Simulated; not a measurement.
# NaWF3, r2SCAN: a self-consistent calculation at fixed positions

Program: an electronic-structure code (development build), plane waves with its own PAW datasets. The cell is a known structure type with other elements put in, at an estimated volume. It was generated, and needn't be a real material.

## Input

Lengths are in Å, energies in eV and positions fractional. Keys for the starting density, mixing and convergence are left out.

```yaml
crystal:
  lattice:
    - [4.025363, 0.0, 0.0]
    - [0.0, 4.025363, 0.0]
    - [0.0, 0.0, 4.025363]
  atoms:
    - { symbol: Na, position: [0.0, 0.0, 0.0] }
    - { symbol: W, position: [0.5, 0.5, 0.5] }
    - { symbol: F, position: [0.5, 0.5, 0.0] }
    - { symbol: F, position: [0.0, 0.5, 0.5] }
    - { symbol: F, position: [0.5, 0.0, 0.5] }
kpoints:
  mp_grid: { grid: [5, 5, 5], shift: [0.0, 0.0, 0.0] }
magnetization:
  spin_polarized: false
scf:
  occupations: { method: fermi_dirac }
  lower_state_search: "off"
hamiltonian:
  pseudopotentials: { kind: paw }
  xc: r2scan
basis:
  ecutwfc: 500
```

## Result

- Free energy: -14313.3606 eV per cell, -2862.6721 eV per atom (its zero depends on the PAW datasets)
- Energy extrapolated to zero smearing: -14313.2841 eV per cell
- Valence electrons: 44
- k-points at the start of the run: 10
- Spin: not polarised

Electrons near each atom are the smooth valence density's integral over a sphere (radii in Å: Na 1.40, W 1.40, F 0.96). The spheres may overlap, only waves up to 11 Å⁻¹ are summed, and the values aren't ionic charges.

| Atom | Electrons |
|---|---|
| Na 1 | 8.18 |
| W 2 | 13.06 |
| F 3 | 6.82 |
| F 4 | 6.82 |
| F 5 | 6.82 |

Long-wave Fourier components of the smooth valence density, as its integral over the cell times exp(-iG·r), in electrons:

| h k l | d, Å | Re | Im |
|---|---|---|---|
| 0 0 1 | 4.025 | -8.36 | 0.00 |
| 0 1 0 | 4.025 | -8.36 | 0.00 |
| 1 0 0 | 4.025 | -8.36 | 0.00 |
| 0 1 1 | 2.846 | 8.19 | 0.00 |
| 0 1 -1 | 2.846 | 8.19 | 0.00 |
| 1 0 1 | 2.846 | 8.19 | 0.00 |
| 1 0 -1 | 2.846 | 8.19 | 0.00 |
| 1 1 0 | 2.846 | 8.19 | 0.00 |
| 1 -1 0 | 2.846 | 8.19 | 0.00 |
| 1 1 1 | 2.324 | 14.4 | 0.00 |
| 1 1 -1 | 2.324 | 14.4 | 0.00 |
| 1 -1 1 | 2.324 | 14.4 | 0.00 |
| 1 -1 -1 | 2.324 | 14.4 | 0.00 |
| 0 0 2 | 2.013 | 21.4 | 0.00 |

This state isn't known to be the ground state.
